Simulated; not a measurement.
# YMn, PBE: a self-consistent calculation at fixed positions

Program: an electronic-structure code (development build), plane waves with its own PAW datasets. The cell is a known structure type with other elements put in, at an estimated volume. It was generated, and needn't be a real material.

## Input

Lengths are in Å, energies in eV and positions fractional. Keys for the starting density, mixing and convergence are left out.

```yaml
crystal:
  lattice:
    - [0.0, 2.715039, 2.715039]
    - [2.715039, 0.0, 2.715039]
    - [2.715039, 2.715039, 0.0]
  atoms:
    - { symbol: "Y", position: [0.0, 0.0, 0.0] }
    - { symbol: Mn, position: [0.5, 0.5, 0.5] }
kpoints:
  mp_grid: { grid: [6, 6, 6], shift: [0.0, 0.0, 0.0] }
magnetization:
  spin_polarized: false
scf:
  occupations: { method: fermi_dirac }
  lower_state_search: "off"
hamiltonian:
  pseudopotentials: { kind: paw }
  xc: pbe
basis:
  ecutwfc: 420
```

## Result

- Free energy: -7745.2089 eV per cell, -3872.6044 eV per atom (its zero depends on the PAW datasets)
- Energy extrapolated to zero smearing: -7745.1195 eV per cell
- Valence electrons: 26
- k-points at the start of the run: 16
- Spin: not polarised

Electrons near each atom are the smooth valence density's integral over a sphere (radii in Å: Y 1.40, Mn 1.40). The spheres may overlap, only waves up to 11 Å⁻¹ are summed, and the values aren't ionic charges.

| Atom | Electrons |
|---|---|
| Y 1 | 9.20 |
| Mn 2 | 14.52 |

Long-wave Fourier components of the smooth valence density, as its integral over the cell times exp(-iG·r), in electrons:

| h k l | d, Å | Re | Im |
|---|---|---|---|
| 0 0 1 | 3.135 | -5.16 | 0.00 |
| 0 1 0 | 3.135 | -5.16 | 0.00 |
| 1 0 0 | 3.135 | -5.16 | 0.00 |
| 1 1 1 | 3.135 | -5.16 | 0.00 |
| 0 1 1 | 2.715 | 14.4 | 0.00 |
| 1 0 1 | 2.715 | 14.4 | 0.00 |
| 1 1 0 | 2.715 | 14.4 | 0.00 |
| 1 1 2 | 1.920 | 9.83 | 0.00 |
| 1 2 1 | 1.920 | 9.83 | 0.00 |
| 1 -1 0 | 1.920 | 9.83 | 0.00 |
| 2 1 1 | 1.920 | 9.83 | 0.00 |
| 0 1 -1 | 1.920 | 9.83 | 0.00 |
| 1 0 -1 | 1.920 | 9.83 | 0.00 |
| 0 1 2 | 1.637 | -4.26 | 0.00 |

This state isn't known to be the ground state.
